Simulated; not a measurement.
# Hg6Th2, PBE: a self-consistent calculation at fixed positions

Program: an electronic-structure code (development build), plane waves with its own PAW datasets. The cell is strained, with displaced atoms. It was generated, and needn't be a real material.

## Input

Lengths are in Å, energies in eV and positions fractional. Keys for the starting density, mixing and convergence are left out.

```yaml
crystal:
  lattice:
    - [6.954565, -0.213738, 0.020988]
    - [-3.662385, 6.050434, -0.075371]
    - [0.015319, -0.054679, 5.037956]
  atoms:
    - { symbol: Hg, position: [0.829582, 0.653053, 0.264968] }
    - { symbol: Hg, position: [0.219735, 0.821828, 0.762173] }
    - { symbol: Hg, position: [0.322593, 0.171522, 0.252851] }
    - { symbol: Hg, position: [0.193014, 0.357429, 0.722596] }
    - { symbol: Hg, position: [0.849566, 0.166729, 0.268781] }
    - { symbol: Hg, position: [0.654112, 0.825681, 0.81623] }
    - { symbol: Th, position: [0.333154, 0.674813, 0.25357] }
    - { symbol: Th, position: [0.666812, 0.320986, 0.757404] }
kpoints:
  mp_grid: { grid: [3, 3, 4], shift: [0.5, 0.5, 0.0] }
magnetization:
  spin_polarized: false
scf:
  occupations: { method: fermi_dirac }
  lower_state_search: "off"
hamiltonian:
  pseudopotentials: { kind: paw }
  xc: pbe
basis:
  ecutwfc: 420
```

## Result

- Free energy: -109349.3880 eV per cell, -13668.6735 eV per atom (its zero depends on the PAW datasets)
- Energy extrapolated to zero smearing: -109349.3138 eV per cell
- Valence electrons: 144
- k-points at the start of the run: 19
- Spin: not polarised

Electrons near each atom are the smooth valence density's integral over a sphere (radii in Å: Hg 1.40, Th 1.40). The spheres may overlap, only waves up to 11 Å⁻¹ are summed, and the values aren't ionic charges.

| Atom | Electrons |
|---|---|
| Hg 1 | 18.59 |
| Hg 2 | 18.71 |
| Hg 3 | 18.59 |
| Hg 4 | 18.64 |
| Hg 5 | 18.63 |
| Hg 6 | 18.65 |
| Th 7 | 8.54 |
| Th 8 | 8.45 |

Long-wave Fourier components of the smooth valence density, as the integral over the cell of the density times exp(-iG·r), in electrons:

| h k l | d, Å | Re | Im |
|---|---|---|---|
| 1 -1 0 | 6.162 | 4.34 | 6.24 |
| 0 1 0 | 5.934 | 4.10 | 1.33 |
| 1 0 0 | 5.839 | 1.90 | -5.33 |
| 0 0 1 | 5.037 | 1.52 | -1.58 |
| 1 -1 1 | 3.930 | -17.6 | -5.27 |
| 0 1 -1 | 3.881 | 22.1 | 10.9 |
| 1 -1 -1 | 3.870 | 18.5 | 9.20 |
| 1 0 -1 | 3.826 | -24.5 | 13.0 |
| 1 0 1 | 3.802 | 13.1 | -4.75 |
| 0 1 1 | 3.800 | -13.0 | 6.33 |
| 1 -2 0 | 3.533 | -16.4 | 9.32 |
| 2 -1 0 | 3.472 | -14.2 | 5.23 |
| 1 1 0 | 3.350 | -17.8 | -4.22 |
| 2 -2 0 | 3.081 | -32.7 | 2.31 |

This state isn't known to be the ground state.
